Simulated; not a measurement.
# Al2Se4Hg, r2SCAN: a self-consistent calculation at fixed positions

Program: an electronic-structure code (development build), plane waves with its own PAW datasets. The cell is a known structure type with other elements put in, at an estimated volume. It was generated, and needn't be a real material.

## Input

Lengths are in Å, energies in eV and positions fractional. Keys for the starting density, mixing and convergence are left out.

```yaml
crystal:
  lattice:
    - [0.0, 5.750125, 0.0]
    - [5.750125, 0.0, 0.0]
    - [2.875063, 2.875063, -5.798969]
  atoms:
    - { symbol: Al, position: [0.75, 0.25, 0.5] }
    - { symbol: Se, position: [0.375, 0.375, 0.75] }
    - { symbol: Se, position: [0.625, 0.125, 0.25] }
    - { symbol: Se, position: [0.875, 0.875, 0.75] }
    - { symbol: Se, position: [0.125, 0.625, 0.25] }
    - { symbol: Hg, position: [0.0, 0.0, 0.0] }
    - { symbol: Al, position: [0.5, 0.5, 0.0] }
kpoints:
  mp_grid: { grid: [4, 4, 3], shift: [0.0, 0.0, 0.5] }
magnetization:
  spin_polarized: false
scf:
  occupations: { method: fermi_dirac }
  lower_state_search: "off"
hamiltonian:
  pseudopotentials: { kind: paw }
  xc: r2scan
basis:
  ecutwfc: 500
```

## Result

- Free energy: -36826.0387 eV per cell, -5260.8627 eV per atom (its zero depends on the PAW datasets)
- Energy extrapolated to zero smearing: -36826.0387 eV per cell
- Valence electrons: 90
- k-points at the start of the run: 26
- Spin: not polarised

Electrons near each atom are the smooth valence density's integral over a sphere (radii in Å: Al 1.40, Se 1.40, Hg 1.40). The spheres may overlap, only waves up to 11 Å⁻¹ are summed, and the values aren't ionic charges.

| Atom | Electrons |
|---|---|
| Al 1 | 1.96 |
| Se 2 | 15.13 |
| Se 3 | 15.13 |
| Se 4 | 15.13 |
| Se 5 | 15.13 |
| Hg 6 | 18.79 |
| Al 7 | 1.95 |

Long-wave Fourier components of the smooth valence density, as its integral over the cell times exp(-iG·r), in electrons:

| h k l | d, Å | Re | Im |
|---|---|---|---|
| 0 0 1 | 5.799 | 17.3 | 0.00 |
| 0 1 0 | 5.152 | 15.2 | -1.49 |
| 0 1 1 | 5.152 | 15.2 | 1.49 |
| 1 0 0 | 5.152 | 15.2 | 1.49 |
| 1 0 1 | 5.152 | 15.2 | -1.49 |
| 1 1 1 | 4.066 | 15.0 | 0.00 |
| 1 -1 0 | 4.066 | 15.0 | 0.00 |
| 1 1 2 | 3.329 | 14.8 | -46.6 |
| 1 -1 1 | 3.329 | 14.8 | 46.6 |
| 1 -1 -1 | 3.329 | 14.8 | -46.6 |
| 1 1 0 | 3.329 | 14.8 | 46.6 |
| 0 1 2 | 3.208 | 12.7 | -0.36 |
| 1 0 2 | 3.208 | 12.7 | 0.36 |
| 0 1 -1 | 3.208 | 12.7 | 0.36 |

This state isn't known to be the ground state.
